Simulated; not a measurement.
# PbTiO3, a composed functional: a self-consistent calculation at fixed positions

Program: an electronic-structure code (development build), plane waves with its own PAW datasets. The cell is strained, with displaced atoms. It was generated, and needn't be a real material.

## Input

Lengths are in Å, energies in eV and positions fractional. Keys for the starting density, mixing and convergence are left out.

```yaml
crystal:
  lattice:
    - [3.861167, 0.016689, 0.044419]
    - [0.016689, 3.906323, 0.018922]
    - [0.044419, 0.018922, 3.915002]
  atoms:
    - { symbol: Pb, position: [0.038598, 0.041486, 0.959815] }
    - { symbol: Ti, position: [0.429415, 0.558688, 0.525707], spin: 1.0 }
    - { symbol: O, position: [0.990621, 0.488983, 0.500049] }
    - { symbol: O, position: [0.464033, 0.074682, 0.518827] }
    - { symbol: O, position: [0.542273, 0.514441, 0.000959] }
kpoints:
  mp_grid: { grid: [3, 3, 3], shift: [0, 0, 0] }
magnetization:
  spin_polarized: true
scf:
  occupations: { method: fermi_dirac }
hamiltonian:
  pseudopotentials: { kind: paw }
  xc: { preset: r2scan0, exx: 0.197 }
basis:
  ecutwfc: 500
```

## Result

The hybrid ran on the mesh above. Its free energy and density were then corrected to a 5×5×5 mesh, by adding the change that an r2SCAN run showed between the two meshes.

- Free energy: -16130.3890 eV per cell, -3226.0778 eV per atom (its zero depends on the PAW datasets)
- Valence electrons: 44
- k-points at the start of the run: 14
- Spin: collinear, with every site's spin moment under 0.01 μB

Electrons near each atom are the smooth valence density's integral over a sphere (radii in Å: Pb 1.40, Ti 1.40, O 0.95). The spheres may overlap, only waves up to 11 Å⁻¹ are summed, and the values aren't ionic charges.

| Atom | Electrons |
|---|---|
| Pb 1 | 11.86 |
| Ti 2 | 12.25 |
| O 3 | 5.83 |
| O 4 | 5.80 |
| O 5 | 5.74 |

Long-wave Fourier components of the smooth valence density, as the integral over the cell of the density times exp(-iG·r), in electrons:

| h k l | d, Å | Re | Im |
|---|---|---|---|
| 0 0 1 | 3.914 | -4.44 | 4.24 |
| 0 1 0 | 3.906 | -4.57 | -1.55 |
| 1 0 0 | 3.860 | -3.51 | -5.31 |
| 1 0 1 | 2.780 | 9.13 | 3.31 |
| 0 1 1 | 2.778 | 9.05 | -0.33 |
| 1 1 0 | 2.757 | 8.20 | -3.70 |
| 0 1 -1 | 2.752 | 8.42 | -2.49 |
| 1 -1 0 | 2.734 | 7.95 | 1.49 |
| 1 0 -1 | 2.718 | 6.96 | 2.92 |
| 1 1 1 | 2.279 | 10.0 | -2.97 |
| 1 -1 1 | 2.252 | 10.8 | -0.68 |
| 1 -1 -1 | 2.232 | 11.4 | -3.77 |
| 1 1 -1 | 2.230 | 8.81 | -6.01 |
| 0 0 2 | 1.957 | 16.9 | -0.22 |

This state isn't known to be the ground state. A hybrid can settle in a wrong state on a partly filled d or f shell, so these values are doubtful.
